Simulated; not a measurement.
# Se2Ge2Hf2S3Y3, a composed functional: a self-consistent calculation at fixed positions

Program: an electronic-structure code (development build), plane waves with its own PAW datasets. The cell is a stack of two films. It was generated, and needn't be a real material.

## Input

Lengths are in Å, energies in eV and positions fractional. Keys for the starting density, mixing and convergence are left out.

```yaml
crystal:
  lattice:
    - [3.801951, -0.011876, -0.000123]
    - [0.011876, -3.824217, 0.021281]
    - [-0.000555, -0.096056, 17.058014]
  atoms:
    - { symbol: Se, position: [0.013766, 0.762979, 0.219077] }
    - { symbol: Se, position: [0.499273, 0.224085, 0.11448] }
    - { symbol: Ge, position: [0.514541, 0.716904, 0.392841] }
    - { symbol: Ge, position: [0.02159, 0.235675, 0.396895] }
    - { symbol: Hf, position: [0.015788, 0.752282, 0.058096] }
    - { symbol: Hf, position: [0.506748, 0.245353, 0.271096] }
    - { symbol: S, position: [0.72474, 0.465564, 0.539383] }
    - { symbol: S, position: [0.243088, 0.961842, 0.71435] }
    - { symbol: S, position: [0.751497, 0.468824, 0.880917] }
    - { symbol: "Y", position: [0.251232, 0.994103, 0.547253] }
    - { symbol: "Y", position: [0.733483, 0.482968, 0.717507] }
    - { symbol: "Y", position: [0.236747, 0.960298, 0.88664] }
kpoints:
  mp_grid: { grid: [5, 5, 1], shift: [0.5, 0.0, 0.0] }
magnetization:
  spin_polarized: false
scf:
  occupations: { method: fermi_dirac }
  lower_state_search: "off"
hamiltonian:
  pseudopotentials: { kind: paw }
  xc:
    exchange: { pbe: { weight: 1.0, kappa: 0.993, mu: 0.1839 } }
    correlation: { pbe: { weight: 1.0, beta: 0.0614 } }
basis:
  ecutwfc: 420
```

## Result

- Free energy: -65018.7064 eV per cell, -5418.2255 eV per atom (its zero depends on the PAW datasets)
- Energy extrapolated to zero smearing: -65018.5901 eV per cell
- Valence electrons: 163
- k-points at the start of the run: 13
- Spin: not polarised

Electrons near each atom are the smooth valence density's integral over a sphere (radii in Å: Se 1.40, Ge 1.40, Hf 1.40, S 1.32, Y 1.40). The spheres may overlap, only waves up to 11 Å⁻¹ are summed, and the values aren't ionic charges.

| Atom | Electrons |
|---|---|
| Se 1 | 15.18 |
| Se 2 | 15.17 |
| Ge 3 | 13.07 |
| Ge 4 | 13.09 |
| Hf 5 | 23.81 |
| Hf 6 | 23.98 |
| S 7 | 5.50 |
| S 8 | 5.52 |
| S 9 | 5.48 |
| Y 10 | 9.02 |
| Y 11 | 8.98 |
| Y 12 | 9.00 |

Long-wave Fourier components of the smooth valence density, as its integral over the cell times exp(-iG·r), in electrons:

| h k l | d, Å | Re | Im |
|---|---|---|---|
| 0 0 1 | 17.057 | 6.66 | -45.6 |
| 0 0 2 | 8.529 | -9.96 | -4.13 |
| 0 0 3 | 5.686 | 4.93 | -11.7 |
| 0 0 4 | 4.264 | -1.51 | -13.5 |
| 0 1 0 | 3.824 | 5.66 | 0.42 |
| 1 0 0 | 3.802 | -0.83 | -5.92 |
| 0 1 1 | 3.740 | -6.16 | 13.3 |
| 0 1 -1 | 3.723 | 11.7 | 18.0 |
| 1 0 -1 | 3.711 | 16.2 | -10.3 |
| 1 0 1 | 3.711 | 13.6 | 6.70 |
| 0 1 2 | 3.504 | 14.1 | 17.3 |
| 0 1 -2 | 3.475 | -4.99 | 20.6 |
| 1 0 -2 | 3.473 | 19.8 | 2.37 |
| 1 0 2 | 3.472 | 20.8 | -16.4 |

This state isn't known to be the ground state.
